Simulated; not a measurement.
# Pr2O2Br2, HSE06: a self-consistent calculation at fixed positions

Program: an electronic-structure code (development build), plane waves with its own PAW datasets. The cell matches entry 2232654 of the Crystallography Open Database, at 1.040 times its volume per atom.

## Input

Lengths are in Å, energies in eV and positions fractional. Keys for the starting density, mixing and convergence are left out.

```yaml
crystal:
  lattice:
    - [4.121114, 0.0, 0.0]
    - [0.0, 4.121114, 0.0]
    - [0.0, 0.0, 7.566066]
  atoms:
    - { symbol: Pr, position: [0.25, 0.25, 0.15763], spin: 2.0 }
    - { symbol: Pr, position: [0.75, 0.75, 0.84237], spin: 2.0 }
    - { symbol: O, position: [0.75, 0.25, 0.0] }
    - { symbol: O, position: [0.25, 0.75, 0.0] }
    - { symbol: Br, position: [0.25, 0.25, 0.64087] }
    - { symbol: Br, position: [0.75, 0.75, 0.35913] }
kpoints:
  mp_grid: { grid: [3, 3, 1], shift: [0, 0, 0] }
magnetization:
  spin_polarized: true
scf:
  occupations: { method: gaussian, width: 0.0103 }
hamiltonian:
  pseudopotentials: { kind: paw }
  xc: hse06
basis:
  ecutwfc: 420
```

## Result

The hybrid ran on the mesh above. Its free energy and density were then corrected to a 5×5×3 mesh, by adding the change that a PBE run showed between the two meshes.

- Free energy: -20593.3002 eV per cell, -3432.2167 eV per atom (its zero depends on the PAW datasets)
- Valence electrons: 52
- k-points at the start of the run: 3
- Spin: collinear
- Total spin moment of the cell: about 4.0 μB

Electrons near each atom are the smooth valence density's integral over a sphere (radii in Å: Pr 1.40, O 0.95, Br 1.40). The spheres may overlap, only waves up to 11 Å⁻¹ are summed, and the values aren't ionic charges. The spin moments are the program's own, from other spheres that don't overlap.

| Atom | Electrons | Spin moment, μB |
|---|---|---|
| Pr 1 | 10.33 | 1.92 |
| Pr 2 | 10.33 | 1.92 |
| O 3 | 5.73 | -0.03 |
| O 4 | 5.73 | -0.03 |
| Br 5 | 6.13 | -0.01 |
| Br 6 | 6.13 | -0.01 |

Long-wave Fourier components of the smooth valence density, as its integral over the cell times exp(-iG·r), in electrons:

| h k l | d, Å | Re | Im |
|---|---|---|---|
| 0 0 1 | 7.566 | 16.0 | 0.00 |
| 0 0 2 | 3.783 | 2.95 | 0.00 |
| 0 1 1 | 3.619 | -5.65 | 0.00 |
| 0 1 -1 | 3.619 | 5.65 | 0.00 |
| 1 0 1 | 3.619 | -5.65 | 0.00 |
| 1 0 -1 | 3.619 | 5.65 | 0.00 |
| 1 1 0 | 2.914 | -7.17 | 0.00 |
| 1 -1 0 | 2.914 | 7.17 | 0.00 |
| 0 1 2 | 2.787 | -14.1 | 0.00 |
| 0 1 -2 | 2.787 | 14.1 | 0.00 |
| 1 0 2 | 2.787 | -14.1 | 0.00 |
| 1 0 -2 | 2.787 | 14.1 | 0.00 |
| 1 1 1 | 2.719 | 6.20 | 0.00 |
| 1 1 -1 | 2.719 | 6.20 | 0.00 |

This state isn't known to be the ground state. A hybrid can settle in a wrong state on a partly filled d or f shell, so these values are doubtful.
